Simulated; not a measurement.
# HfGa3, PBE: a self-consistent calculation at fixed positions

Program: an electronic-structure code (development build), plane waves with its own PAW datasets. The cell matches entry 1522705 of the Crystallography Open Database, at 1.037 times its volume per atom.

## Input

Lengths are in Å, energies in eV and positions fractional. Keys for the starting density, mixing and convergence are left out.

```yaml
crystal:
  lattice:
    - [0.0, 3.928308, 0.0]
    - [3.928308, 0.0, 0.0]
    - [1.964154, 1.964154, -4.571048]
  atoms:
    - { symbol: Hf, position: [0.0, 0.0, 0.0] }
    - { symbol: Ga, position: [0.5, 0.5, 0.0] }
    - { symbol: Ga, position: [0.75, 0.25, 0.5] }
    - { symbol: Ga, position: [0.25, 0.75, 0.5] }
kpoints:
  mp_grid: { grid: [5, 5, 4], shift: [0.5, 0.5, 0.0] }
magnetization:
  spin_polarized: false
scf:
  occupations: { method: fermi_dirac }
  lower_state_search: "off"
hamiltonian:
  pseudopotentials: { kind: paw }
  xc: pbe
basis:
  ecutwfc: 420
```

## Result

- Free energy: -27071.9414 eV per cell, -6767.9854 eV per atom (its zero depends on the PAW datasets)
- Energy extrapolated to zero smearing: -27071.9211 eV per cell
- Valence electrons: 65
- k-points at the start of the run: 33
- Spin: not polarised

Electrons near each atom are the smooth valence density's integral over a sphere (radii in Å: Hf 1.40, Ga 1.40). The spheres may overlap, only waves up to 11 Å⁻¹ are summed, and the values aren't ionic charges.

| Atom | Electrons |
|---|---|
| Hf 1 | 24.01 |
| Ga 2 | 12.18 |
| Ga 3 | 12.08 |
| Ga 4 | 12.08 |

Long-wave Fourier components of the smooth valence density, as its integral over the cell times exp(-iG·r), in electrons:

| h k l | d, Å | Re | Im |
|---|---|---|---|
| 0 0 1 | 4.571 | 10.5 | 0.00 |
| 0 1 0 | 3.609 | 9.40 | 0.00 |
| 0 1 1 | 3.609 | 9.41 | 0.00 |
| 1 0 0 | 3.609 | 9.40 | 0.00 |
| 1 0 1 | 3.609 | 9.41 | 0.00 |
| 1 1 1 | 2.778 | 7.73 | 0.00 |
| 1 -1 0 | 2.778 | 7.72 | 0.00 |
| 0 1 2 | 2.408 | 6.65 | 0.00 |
| 0 1 -1 | 2.408 | 6.65 | 0.00 |
| 1 0 2 | 2.408 | 6.65 | 0.00 |
| 1 0 -1 | 2.408 | 6.65 | 0.00 |
| 1 1 0 | 2.374 | 37.9 | 0.00 |
| 1 1 2 | 2.374 | 37.9 | 0.00 |
| 1 -1 1 | 2.374 | 37.9 | 0.00 |

This state isn't known to be the ground state.
